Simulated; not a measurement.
# CePd3B, PBE: a self-consistent calculation at fixed positions

Program: an electronic-structure code (development build), plane waves with its own PAW datasets. The cell is strained, with displaced atoms. It was generated, and needn't be a real material.

## Input

Lengths are in Å, energies in eV and positions fractional. Keys for the starting density, mixing and convergence are left out.

```yaml
crystal:
  lattice:
    - [3.990834, -0.052389, -0.022382]
    - [-0.052389, 4.270556, 0.094865]
    - [-0.022382, 0.094865, 4.102894]
  atoms:
    - { symbol: Ce, position: [0.998236, 0.000946, 0.985681] }
    - { symbol: Pd, position: [0.982485, 0.488724, 0.504064] }
    - { symbol: Pd, position: [0.489594, 0.995129, 0.483539] }
    - { symbol: Pd, position: [0.487398, 0.494104, 0.014145] }
    - { symbol: B, position: [0.492571, 0.483244, 0.508117] }
kpoints:
  mp_grid: { grid: [5, 4, 5], shift: [0.0, 0.0, 0.5] }
magnetization:
  spin_polarized: false
scf:
  occupations: { method: fermi_dirac }
  lower_state_search: "off"
hamiltonian:
  pseudopotentials: { kind: paw }
  xc: pbe
basis:
  ecutwfc: 420
```

## Result

- Free energy: -27651.1215 eV per cell, -5530.2243 eV per atom (its zero depends on the PAW datasets)
- Energy extrapolated to zero smearing: -27651.0015 eV per cell
- Valence electrons: 69
- k-points at the start of the run: 51
- Spin: not polarised

Electrons near each atom are the smooth valence density's integral over a sphere (radii in Å: Ce 1.40, Pd 1.40, B 1.15). The spheres may overlap, only waves up to 11 Å⁻¹ are summed, and the values aren't ionic charges.

| Atom | Electrons |
|---|---|
| Ce 1 | 9.58 |
| Pd 2 | 17.88 |
| Pd 3 | 17.74 |
| Pd 4 | 17.81 |
| B 5 | 3.58 |

Long-wave Fourier components of the smooth valence density, as its integral over the cell times exp(-iG·r), in electrons:

| h k l | d, Å | Re | Im |
|---|---|---|---|
| 0 1 0 | 4.266 | -9.12 | -1.38 |
| 0 0 1 | 4.100 | -9.12 | -1.61 |
| 1 0 0 | 3.990 | -9.09 | -0.50 |
| 0 1 1 | 3.025 | -5.61 | 0.04 |
| 1 -1 0 | 2.951 | -5.71 | -0.38 |
| 0 1 -1 | 2.892 | -5.71 | 0.29 |
| 1 1 0 | 2.878 | -5.59 | -1.59 |
| 1 0 -1 | 2.874 | -5.48 | -4.06 |
| 1 0 1 | 2.845 | -5.86 | 1.45 |
| 1 -1 -1 | 2.440 | 30.6 | 1.02 |
| 1 1 1 | 2.382 | 29.5 | 3.71 |
| 1 -1 1 | 2.352 | 29.2 | 1.35 |
| 1 1 -1 | 2.330 | 28.6 | 3.26 |
| 0 2 0 | 2.133 | 26.7 | 2.35 |

This state isn't known to be the ground state.
